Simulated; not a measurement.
# YHg, a composed functional: a self-consistent calculation at fixed positions

Program: an electronic-structure code (development build), plane waves with its own PAW datasets. The cell matches entry 1523310 of the Crystallography Open Database, at 1.014 times its volume per atom.

## Input

Lengths are in Å, energies in eV and positions fractional. Keys for the starting density, mixing and convergence are left out.

```yaml
crystal:
  lattice:
    - [3.699252, 0.0, 0.0]
    - [0.0, 3.699252, 0.0]
    - [0.0, 0.0, 3.699252]
  atoms:
    - { symbol: "Y", position: [0.5, 0.5, 0.5] }
    - { symbol: Hg, position: [0.0, 0.0, 0.0] }
kpoints:
  mp_grid: { grid: [5, 5, 5], shift: [0.5, 0.5, 0.5] }
magnetization:
  spin_polarized: false
scf:
  occupations: { method: fermi_dirac, width: 0.0257 }
  lower_state_search: "off"
hamiltonian:
  pseudopotentials: { kind: paw }
  xc:
    exchange: { pbe: { weight: 1.0, kappa: 0.965, mu: 0.2642 } }
    correlation: pbesol
basis:
  ecutwfc: 420
```

## Result

- Free energy: -17794.6661 eV per cell, -8897.3331 eV per atom (its zero depends on the PAW datasets)
- Energy extrapolated to zero smearing: -17794.6626 eV per cell
- Valence electrons: 31
- k-points at the start of the run: 10
- Spin: not polarised

Electrons near each atom are the smooth valence density's integral over a sphere (radii in Å: Y 1.40, Hg 1.40). The spheres may overlap, only waves up to 11 Å⁻¹ are summed, and the values aren't ionic charges.

| Atom | Electrons |
|---|---|
| Y 1 | 8.81 |
| Hg 2 | 18.72 |

Long-wave Fourier components of the smooth valence density, as its integral over the cell times exp(-iG·r), in electrons:

| h k l | d, Å | Re | Im |
|---|---|---|---|
| 0 0 1 | 3.699 | 8.13 | 0.00 |
| 0 1 0 | 3.699 | 8.13 | 0.00 |
| 1 0 0 | 3.699 | 8.13 | 0.00 |
| 0 1 1 | 2.616 | 15.3 | 0.00 |
| 0 1 -1 | 2.616 | 15.3 | 0.00 |
| 1 0 1 | 2.616 | 15.3 | 0.00 |
| 1 0 -1 | 2.616 | 15.3 | 0.00 |
| 1 1 0 | 2.616 | 15.3 | 0.00 |
| 1 -1 0 | 2.616 | 15.3 | 0.00 |
| 1 1 1 | 2.136 | 5.15 | 0.00 |
| 1 1 -1 | 2.136 | 5.15 | 0.00 |
| 1 -1 1 | 2.136 | 5.15 | 0.00 |
| 1 -1 -1 | 2.136 | 5.15 | 0.00 |
| 0 0 2 | 1.850 | 9.13 | 0.00 |

This state isn't known to be the ground state.
